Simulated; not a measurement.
# V2O4, r2SCAN: a self-consistent calculation at fixed positions

Program: an electronic-structure code (development build), plane waves with its own PAW datasets. The cell is a known structure type with other elements put in, at an estimated volume. It was generated, and needn't be a real material.

## Input

Lengths are in Å, energies in eV and positions fractional. Keys for the starting density, mixing and convergence are left out.

```yaml
crystal:
  lattice:
    - [4.51526573, 0.0, 0.0]
    - [0.0, 4.51526573, 0.0]
    - [0.0, 0.0, 2.9681175]
  atoms:
    - { symbol: V, position: [0.0, 0.0, 0.0], spin: 1.0 }
    - { symbol: V, position: [0.5, 0.5, 0.5], spin: 1.0 }
    - { symbol: O, position: [0.304, 0.304, 0.0] }
    - { symbol: O, position: [0.696, 0.696, 0.0] }
    - { symbol: O, position: [0.804, 0.196, 0.5] }
    - { symbol: O, position: [0.196, 0.804, 0.5] }
kpoints:
  mp_grid: { grid: [4, 4, 6], shift: [0.5, 0.5, 0.0] }
magnetization:
  spin_polarized: true
scf:
  occupations: { method: fermi_dirac }
hamiltonian:
  pseudopotentials: { kind: paw }
  xc: r2scan
basis:
  ecutwfc: 500
```

## Result

- Free energy: -8113.6865 eV per cell, -1352.2811 eV per atom (its zero depends on the PAW datasets)
- Energy extrapolated to zero smearing: -8113.6172 eV per cell
- Valence electrons: 50
- k-points at the start of the run: 12
- Spin: collinear
- Total spin moment of the cell: about 2.0 μB

Electrons near each atom are the smooth valence density's integral over a sphere (radii in Å: V 1.40, O 0.95). The spheres may overlap, only waves up to 11 Å⁻¹ are summed, and the values aren't ionic charges. The spin moments are the program's own, from other spheres that don't overlap.

| Atom | Electrons | Spin moment, μB |
|---|---|---|
| V 1 | 13.16 | 0.92 |
| V 2 | 13.16 | 0.92 |
| O 3 | 5.76 | -0.09 |
| O 4 | 5.76 | -0.09 |
| O 5 | 5.76 | -0.09 |
| O 6 | 5.76 | -0.09 |

Long-wave Fourier components of the smooth valence density, as its integral over the cell times exp(-iG·r), in electrons:

| h k l | d, Å | Re | Im |
|---|---|---|---|
| 1 1 0 | 3.193 | 19.0 | 0.00 |
| 1 -1 0 | 3.193 | 19.0 | 0.00 |
| 0 1 1 | 2.480 | 8.86 | 0.00 |
| 0 1 -1 | 2.480 | 8.86 | 0.00 |
| 1 0 1 | 2.480 | 8.86 | 0.00 |
| 1 0 -1 | 2.480 | 8.86 | 0.00 |
| 0 2 0 | 2.258 | 1.96 | 0.00 |
| 2 0 0 | 2.258 | 1.96 | 0.00 |
| 1 1 1 | 2.174 | -12.0 | 0.00 |
| 1 1 -1 | 2.174 | -12.0 | 0.00 |
| 1 -1 1 | 2.174 | 12.0 | 0.00 |
| 1 -1 -1 | 2.174 | 12.0 | 0.00 |
| 1 2 0 | 2.019 | 7.38 | 0.00 |
| 1 -2 0 | 2.019 | -7.38 | 0.00 |

This state isn't known to be the ground state.
